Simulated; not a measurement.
# Os2Si2Lu, PBE: a self-consistent calculation at fixed positions

Program: an electronic-structure code (development build), plane waves with its own PAW datasets. The cell is a known structure type with other elements put in, at an estimated volume. It was generated, and needn't be a real material.

## Input

Lengths are in Å, energies in eV and positions fractional. Keys for the starting density, mixing and convergence are left out.

```yaml
crystal:
  lattice:
    - [0.0, 4.03968758, 0.0]
    - [4.03968758, 0.0, 0.0]
    - [2.01984379, 2.01984379, -4.77684055]
  atoms:
    - { symbol: Os, position: [0.75, 0.25, 0.5] }
    - { symbol: Os, position: [0.25, 0.75, 0.5] }
    - { symbol: Si, position: [0.375, 0.375, 0.25] }
    - { symbol: Si, position: [0.625, 0.625, 0.75] }
    - { symbol: Lu, position: [0.0, 0.0, 0.0] }
kpoints:
  mp_grid: { grid: [5, 5, 4], shift: [0.5, 0.5, 0.0] }
magnetization:
  spin_polarized: false
scf:
  occupations: { method: methfessel_paxton, width: 0.0219 }
hamiltonian:
  pseudopotentials: { kind: paw }
  xc: pbe
basis:
  ecutwfc: 420
```

## Result

- Free energy: -38776.2933 eV per cell, -7755.2587 eV per atom (its zero depends on the PAW datasets)
- Energy extrapolated to zero smearing: -38776.2932 eV per cell
- Valence electrons: 65
- k-points at the start of the run: 33
- Spin: not polarised

Electrons near each atom are the smooth valence density's integral over a sphere (radii in Å: Os 1.40, Si 1.40, Lu 1.40). The spheres may overlap, only waves up to 11 Å⁻¹ are summed, and the values aren't ionic charges.

| Atom | Electrons |
|---|---|
| Os 1 | 15.32 |
| Os 2 | 15.32 |
| Si 3 | 4.39 |
| Si 4 | 4.39 |
| Lu 5 | 22.91 |

Long-wave Fourier components of the smooth valence density, as its integral over the cell times exp(-iG·r), in electrons:

| h k l | d, Å | Re | Im |
|---|---|---|---|
| 0 0 1 | 4.777 | -4.35 | 0.00 |
| 0 1 0 | 3.721 | 16.7 | 0.00 |
| 0 1 1 | 3.721 | 16.7 | 0.00 |
| 1 0 0 | 3.721 | 16.7 | 0.00 |
| 1 0 1 | 3.721 | 16.7 | 0.00 |
| 1 1 1 | 2.857 | 1.26 | 0.00 |
| 1 -1 0 | 2.857 | 1.26 | 0.00 |
| 0 1 2 | 2.501 | 16.1 | 0.00 |
| 0 1 -1 | 2.501 | 16.1 | 0.00 |
| 1 0 2 | 2.501 | 16.1 | 0.00 |
| 1 0 -1 | 2.501 | 16.1 | 0.00 |
| 1 1 0 | 2.452 | 29.2 | 0.00 |
| 1 1 2 | 2.452 | 29.2 | 0.00 |
| 1 -1 1 | 2.452 | 29.2 | 0.00 |

This state isn't known to be the ground state.
